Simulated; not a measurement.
# In2Ag2Se4, a composed functional: a self-consistent calculation at fixed positions

Program: an electronic-structure code (development build), plane waves with its own PAW datasets. The cell matches entry 1542210 of the Crystallography Open Database, at 0.975 times its volume per atom.

## Input

Lengths are in Å, energies in eV and positions fractional. Keys for the starting density, mixing and convergence are left out.

```yaml
crystal:
  lattice:
    - [0.0, 6.038956, 0.0]
    - [6.038956, 0.0, 0.0]
    - [3.019478, 3.019478, -5.786094]
  atoms:
    - { symbol: In, position: [0.5, 0.5, 0.0] }
    - { symbol: In, position: [0.25, 0.75, 0.5] }
    - { symbol: Ag, position: [0.0, 0.0, 0.0] }
    - { symbol: Ag, position: [0.75, 0.25, 0.5] }
    - { symbol: Se, position: [0.375, 0.375, 0.75] }
    - { symbol: Se, position: [0.625, 0.125, 0.25] }
    - { symbol: Se, position: [0.875, 0.875, 0.75] }
    - { symbol: Se, position: [0.125, 0.625, 0.25] }
kpoints:
  mp_grid: { grid: [2, 2, 2], shift: [0, 0, 0] }
magnetization:
  spin_polarized: false
scf:
  occupations: { method: fermi_dirac }
hamiltonian:
  pseudopotentials: { kind: paw }
  xc: { preset: r2scan0, exx: 0.2 }
basis:
  ecutwfc: 500
```

## Result

The hybrid ran on the mesh above. Its free energy and density were then corrected to a 4×4×3 mesh, by adding the change that an r2SCAN run showed between the two meshes.

- Free energy: -48345.0989 eV per cell, -6043.1374 eV per atom (its zero depends on the PAW datasets)
- Valence electrons: 128
- k-points at the start of the run: 4
- Spin: not polarised

Electrons near each atom are the smooth valence density's integral over a sphere (radii in Å: In 1.40, Ag 1.40, Se 1.40). The spheres may overlap, only waves up to 11 Å⁻¹ are summed, and the values aren't ionic charges.

| Atom | Electrons |
|---|---|
| In 1 | 11.50 |
| In 2 | 11.50 |
| Ag 3 | 18.18 |
| Ag 4 | 18.18 |
| Se 5 | 15.19 |
| Se 6 | 15.19 |
| Se 7 | 15.19 |
| Se 8 | 15.19 |

Long-wave Fourier components of the smooth valence density, as its integral over the cell times exp(-iG·r), in electrons:

| h k l | d, Å | Re | Im |
|---|---|---|---|
| 0 1 0 | 5.354 | 6.00 | -6.00 |
| 0 1 1 | 5.354 | 6.00 | 6.00 |
| 1 0 0 | 5.354 | 6.00 | 6.00 |
| 1 0 1 | 5.354 | 6.00 | -6.00 |
| 1 1 0 | 3.436 | 44.3 | 47.3 |
| 1 1 2 | 3.436 | 44.3 | -47.3 |
| 1 -1 1 | 3.436 | 44.3 | 47.3 |
| 1 -1 -1 | 3.436 | 44.3 | -47.3 |
| 0 1 2 | 3.251 | 5.44 | -5.44 |
| 0 1 -1 | 3.251 | 5.44 | 5.44 |
| 1 0 2 | 3.251 | 5.44 | 5.44 |
| 1 0 -1 | 3.251 | 5.44 | -5.44 |
| 0 2 1 | 3.019 | -3.16 | 0.00 |
| 2 0 1 | 3.019 | -3.16 | 0.00 |

This state isn't known to be the ground state.
